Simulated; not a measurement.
# PtCoF6, a composed functional: a self-consistent calculation at fixed positions

Program: an electronic-structure code (development build), plane waves with its own PAW datasets. The cell is strained, with displaced atoms. It was generated, and needn't be a real material.

## Input

Lengths are in Å, energies in eV and positions fractional. Keys for the starting density, mixing and convergence are left out.

```yaml
crystal:
  lattice:
    - [4.962742, -0.002145, -0.041957]
    - [-2.483229, 4.31234, 0.011514]
    - [-0.03739, -2.884237, 4.575395]
  atoms:
    - { symbol: Pt, position: [0.00591, 0.04239, 0.012946] }
    - { symbol: Co, position: [0.459418, 0.938655, 0.53416] }
    - { symbol: F, position: [0.267111, 0.917662, 0.734979] }
    - { symbol: F, position: [0.894273, 0.132727, 0.754889] }
    - { symbol: F, position: [0.694088, 0.523931, 0.78279] }
    - { symbol: F, position: [0.750797, 0.119899, 0.270681] }
    - { symbol: F, position: [0.184651, 0.876036, 0.268827] }
    - { symbol: F, position: [0.320608, 0.44096, 0.218721] }
kpoints:
  mp_grid: { grid: [5, 5, 4], shift: [0.5, 0.5, 0.0] }
magnetization:
  spin_polarized: false
scf:
  occupations: { method: fermi_dirac }
  lower_state_search: "off"
hamiltonian:
  pseudopotentials: { kind: paw }
  xc: { exchange: { b88: 0.51, slater: 0.49 }, correlation: pbe }
basis:
  ecutwfc: 420
```

## Result

- Free energy: -22218.8319 eV per cell, -2777.3540 eV per atom (its zero depends on the PAW datasets)
- Energy extrapolated to zero smearing: -22218.7200 eV per cell
- Valence electrons: 77
- k-points at the start of the run: 51
- Spin: not polarised

Electrons near each atom are the smooth valence density's integral over a sphere (radii in Å: Pt 1.40, Co 1.39, F 0.96). The spheres may overlap, only waves up to 11 Å⁻¹ are summed, and the values aren't ionic charges.

| Atom | Electrons |
|---|---|
| Pt 1 | 18.88 |
| Co 2 | 19.08 |
| F 3 | 7.09 |
| F 4 | 6.80 |
| F 5 | 6.75 |
| F 6 | 6.68 |
| F 7 | 6.70 |
| F 8 | 7.18 |

Long-wave Fourier components of the smooth valence density, as the integral over the cell of the density times exp(-iG·r), in electrons:

| h k l | d, Å | Re | Im |
|---|---|---|---|
| 0 0 1 | 4.569 | 0.28 | 1.99 |
| 1 -1 0 | 4.120 | -3.21 | 3.45 |
| 0 1 -1 | 4.118 | -1.00 | -11.1 |
| 1 0 0 | 4.082 | 1.52 | -5.48 |
| 1 0 -1 | 3.670 | 31.4 | 5.22 |
| 0 1 0 | 3.642 | 30.5 | -0.72 |
| 1 -1 1 | 3.624 | 33.9 | -0.53 |
| 1 -1 -1 | 2.697 | 17.2 | 2.88 |
| 0 1 -2 | 2.688 | 12.0 | 8.77 |
| 1 0 1 | 2.658 | 13.4 | 1.75 |
| 1 -2 1 | 2.488 | 7.68 | -0.06 |
| 1 1 -1 | 2.486 | -1.02 | 7.13 |
| 2 -1 0 | 2.481 | 9.76 | 5.92 |
| 1 0 -2 | 2.329 | 2.58 | -5.54 |

This state isn't known to be the ground state. Spin polarisation was switched off, and a magnetic state may lie much lower.
